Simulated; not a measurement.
# Pb4Ni6S4, PBE: a self-consistent calculation at fixed positions

Program: an electronic-structure code (development build), plane waves with its own PAW datasets. The cell is a slab in vacuum. It was generated, and needn't be a real material.

## Input

Lengths are in Å, energies in eV and positions fractional. Keys for the starting density, mixing and convergence are left out.

```yaml
crystal:
  lattice:
    - [5.602178, 0.0, 0.0]
    - [-2.818616, -4.834331, 0.0]
    - [0.0, 0.0, 24.96383967]
  atoms:
    - { symbol: Pb, position: [0.062287, 0.958772, 0.34049249] }
    - { symbol: Pb, position: [0.43152, 0.632155, 0.52853851] }
    - { symbol: Pb, position: [0.729137, 0.287948, 0.43967615] }
    - { symbol: Pb, position: [0.071098, 0.979773, 0.62497503] }
    - { symbol: Ni, position: [0.54653, 0.433338, 0.34892903] }
    - { symbol: Ni, position: [0.893901, 0.092948, 0.52879034] }
    - { symbol: Ni, position: [0.224996, 0.295248, 0.43259631] }
    - { symbol: Ni, position: [0.557633, 0.981275, 0.62837648] }
    - { symbol: Ni, position: [0.033735, 0.444679, 0.34931215] }
    - { symbol: Ni, position: [0.333993, 0.119616, 0.52934493] }
    - { symbol: S, position: [0.415085, 0.702809, 0.40244533] }
    - { symbol: S, position: [0.774652, 0.391148, 0.57662655] }
    - { symbol: S, position: [0.018015, 0.884632, 0.47823999] }
    - { symbol: S, position: [0.359465, 0.594181, 0.65950751] }
kpoints:
  mp_grid: { grid: [4, 4, 1], shift: [0.5, 0.0, 0.0] }
magnetization:
  spin_polarized: false
scf:
  occupations: { method: fermi_dirac, width: 0.0984 }
  lower_state_search: "off"
hamiltonian:
  pseudopotentials: { kind: paw }
  xc: pbe
efield:
  axis: 3
  dipole_correction: true
basis:
  ecutwfc: 420
```

## Result

- Free energy: -86271.6287 eV per cell, -6162.2592 eV per atom (its zero depends on the PAW datasets)
- Energy extrapolated to zero smearing: -86271.4126 eV per cell
- Valence electrons: 188
- k-points at the start of the run: 8
- Spin: not polarised

Electrons near each atom are the smooth valence density's integral over a sphere (radii in Å: Pb 1.40, Ni 1.38, S 1.32). The spheres may overlap, only waves up to 11 Å⁻¹ are summed, and the values aren't ionic charges.

| Atom | Electrons |
|---|---|
| Pb 1 | 11.96 |
| Pb 2 | 12.02 |
| Pb 3 | 12.01 |
| Pb 4 | 11.92 |
| Ni 5 | 17.40 |
| Ni 6 | 17.97 |
| Ni 7 | 17.92 |
| Ni 8 | 17.74 |
| Ni 9 | 17.44 |
| Ni 10 | 17.97 |
| S 11 | 5.43 |
| S 12 | 5.27 |
| S 13 | 5.71 |
| S 14 | 5.30 |

Long-wave Fourier components of the smooth valence density, as its integral over the cell times exp(-iG·r), in electrons:

| h k l | d, Å | Re | Im |
|---|---|---|---|
| 0 0 1 | 24.964 | -148 | -18.0 |
| 0 0 2 | 12.482 | 57.5 | 16.8 |
| 0 0 3 | 8.321 | 17.9 | 3.68 |
| 0 0 4 | 6.241 | -34.9 | -24.7 |
| 0 0 5 | 4.993 | 2.13 | 28.0 |
| 1 -1 0 | 4.855 | 17.1 | 8.43 |
| 1 0 0 | 4.840 | -0.90 | -17.1 |
| 0 1 0 | 4.834 | 12.7 | -36.8 |
| 1 -1 1 | 4.766 | -24.0 | -19.6 |
| 1 -1 -1 | 4.766 | -6.19 | 2.27 |
| 1 0 1 | 4.751 | -2.89 | -0.53 |
| 1 0 -1 | 4.751 | 6.56 | 28.2 |
| 0 1 1 | 4.746 | -30.6 | 69.1 |
| 0 1 -1 | 4.746 | 0.74 | -2.50 |

This state isn't known to be the ground state.
